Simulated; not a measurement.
# InO6RuBa2, PBE: a self-consistent calculation at fixed positions

Program: an electronic-structure code (development build), plane waves with its own PAW datasets. The cell is disordered. It was generated, and needn't be a real material.

## Input

Lengths are in Å, energies in eV and positions fractional. Keys for the starting density, mixing and convergence are left out.

```yaml
crystal:
  lattice:
    - [5.983707, -0.944433, 0.508588]
    - [0.405478, 4.670643, -0.070864]
    - [0.293719, -0.695963, 5.704058]
  atoms:
    - { symbol: In, position: [0.805867, 0.678329, 0.348261] }
    - { symbol: O, position: [0.210474, 0.691872, 0.16996] }
    - { symbol: O, position: [0.995545, 0.567101, 0.801135] }
    - { symbol: O, position: [0.156918, 0.888082, 0.773587] }
    - { symbol: O, position: [0.707293, 0.241764, 0.453197] }
    - { symbol: O, position: [0.317092, 0.135473, 0.94152] }
    - { symbol: O, position: [0.345029, 0.779986, 0.519318] }
    - { symbol: Ru, position: [0.524689, 0.547354, 0.741939] }
    - { symbol: Ba, position: [0.769268, 0.110097, 0.979157] }
    - { symbol: Ba, position: [0.154923, 0.22971, 0.406816] }
kpoints:
  mp_grid: { grid: [3, 4, 3], shift: [0.0, 0.5, 0.5] }
magnetization:
  spin_polarized: false
scf:
  occupations: { method: gaussian, width: 0.1257 }
hamiltonian:
  pseudopotentials: { kind: paw }
  xc: pbe
basis:
  ecutwfc: 420
```

## Result

- Free energy: -26767.9502 eV per cell, -2676.7950 eV per atom (its zero depends on the PAW datasets)
- Energy extrapolated to zero smearing: -26767.9194 eV per cell
- Valence electrons: 85
- k-points at the start of the run: 18
- Spin: not polarised

Electrons near each atom are the smooth valence density's integral over a sphere (radii in Å: In 1.40, O 0.95, Ru 1.40, Ba 1.40). The spheres may overlap, only waves up to 11 Å⁻¹ are summed, and the values aren't ionic charges.

| Atom | Electrons |
|---|---|
| In 1 | 11.46 |
| O 2 | 5.38 |
| O 3 | 5.42 |
| O 4 | 5.36 |
| O 5 | 5.55 |
| O 6 | 5.40 |
| O 7 | 5.39 |
| Ru 8 | 14.69 |
| Ba 9 | 7.44 |
| Ba 10 | 7.47 |

Long-wave Fourier components of the smooth valence density, as its integral over the cell times exp(-iG·r), in electrons:

| h k l | d, Å | Re | Im |
|---|---|---|---|
| 1 0 0 | 6.000 | -1.80 | -0.59 |
| 0 0 1 | 5.644 | -6.24 | 8.61 |
| 0 1 0 | 4.642 | -9.10 | 9.14 |
| 1 0 1 | 4.444 | 6.93 | -14.7 |
| 1 0 -1 | 3.844 | -3.33 | 5.28 |
| 0 1 -1 | 3.821 | 6.80 | 1.64 |
| 1 -1 0 | 3.768 | 1.82 | -8.44 |
| 1 1 0 | 3.583 | 8.38 | -5.47 |
| 1 -1 1 | 3.450 | -0.28 | 3.97 |
| 0 1 1 | 3.388 | 4.99 | -8.81 |
| 1 1 -1 | 3.036 | -6.67 | -3.92 |
| 1 1 1 | 3.014 | 3.60 | 18.0 |
| 2 0 0 | 3.000 | -10.8 | -1.30 |
| 1 -1 -1 | 2.891 | -3.28 | -5.45 |

This state isn't known to be the ground state.
